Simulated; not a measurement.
# Ca, a composed functional: a self-consistent calculation at fixed positions

Program: an electronic-structure code (development build), plane waves with its own PAW datasets. The cell matches entry 9011034 of the Crystallography Open Database, at 1.023 times its volume per atom.

## Input

Lengths are in Å, energies in eV and positions fractional. Keys for the starting density, mixing and convergence are left out.

```yaml
crystal:
  lattice:
    - [-2.25699131, 2.25699131, 2.25699131]
    - [2.25699131, -2.25699131, 2.25699131]
    - [2.25699131, 2.25699131, -2.25699131]
  atoms:
    - { symbol: Ca, position: [0.0, 0.0, 0.0] }
kpoints:
  mp_grid: { grid: [6, 6, 6], shift: [0.5, 0.5, 0.5] }
magnetization:
  spin_polarized: false
scf:
  occupations: { method: fermi_dirac }
  lower_state_search: "off"
hamiltonian:
  pseudopotentials: { kind: paw }
  xc: { exchange: { rpbe: 0.77, slater: 0.23 }, correlation: lyp }
basis:
  ecutwfc: 420
```

## Result

- Free energy: -1806.1348 eV per cell, -1806.1348 eV per atom (its zero depends on the PAW datasets)
- Energy extrapolated to zero smearing: -1806.1122 eV per cell
- Valence electrons: 10
- k-points at the start of the run: 14
- Spin: not polarised

Electrons near each atom are the smooth valence density's integral over a sphere (radii in Å: Ca 1.40). The spheres may overlap, only waves up to 11 Å⁻¹ are summed, and the values aren't ionic charges.

| Atom | Electrons |
|---|---|
| Ca 1 | 8.32 |

Long-wave Fourier components of the smooth valence density, as its integral over the cell times exp(-iG·r), in electrons:

| h k l | d, Å | Re | Im |
|---|---|---|---|
| 0 0 1 | 3.192 | 5.80 | 0.00 |
| 0 1 0 | 3.192 | 5.80 | 0.00 |
| 0 1 -1 | 3.192 | 5.80 | 0.00 |
| 1 0 0 | 3.192 | 5.80 | 0.00 |
| 1 0 -1 | 3.192 | 5.80 | 0.00 |
| 1 -1 0 | 3.192 | 5.80 | 0.00 |
| 1 1 -1 | 2.257 | 4.27 | 0.00 |
| 1 -1 1 | 2.257 | 4.27 | 0.00 |
| 1 -1 -1 | 2.257 | 4.27 | 0.00 |
| 0 1 1 | 1.843 | 3.16 | 0.00 |
| 0 1 -2 | 1.843 | 3.16 | 0.00 |
| 1 0 1 | 1.843 | 3.16 | 0.00 |
| 1 0 -2 | 1.843 | 3.16 | 0.00 |
| 1 -2 0 | 1.843 | 3.16 | 0.00 |

This state isn't known to be the ground state.
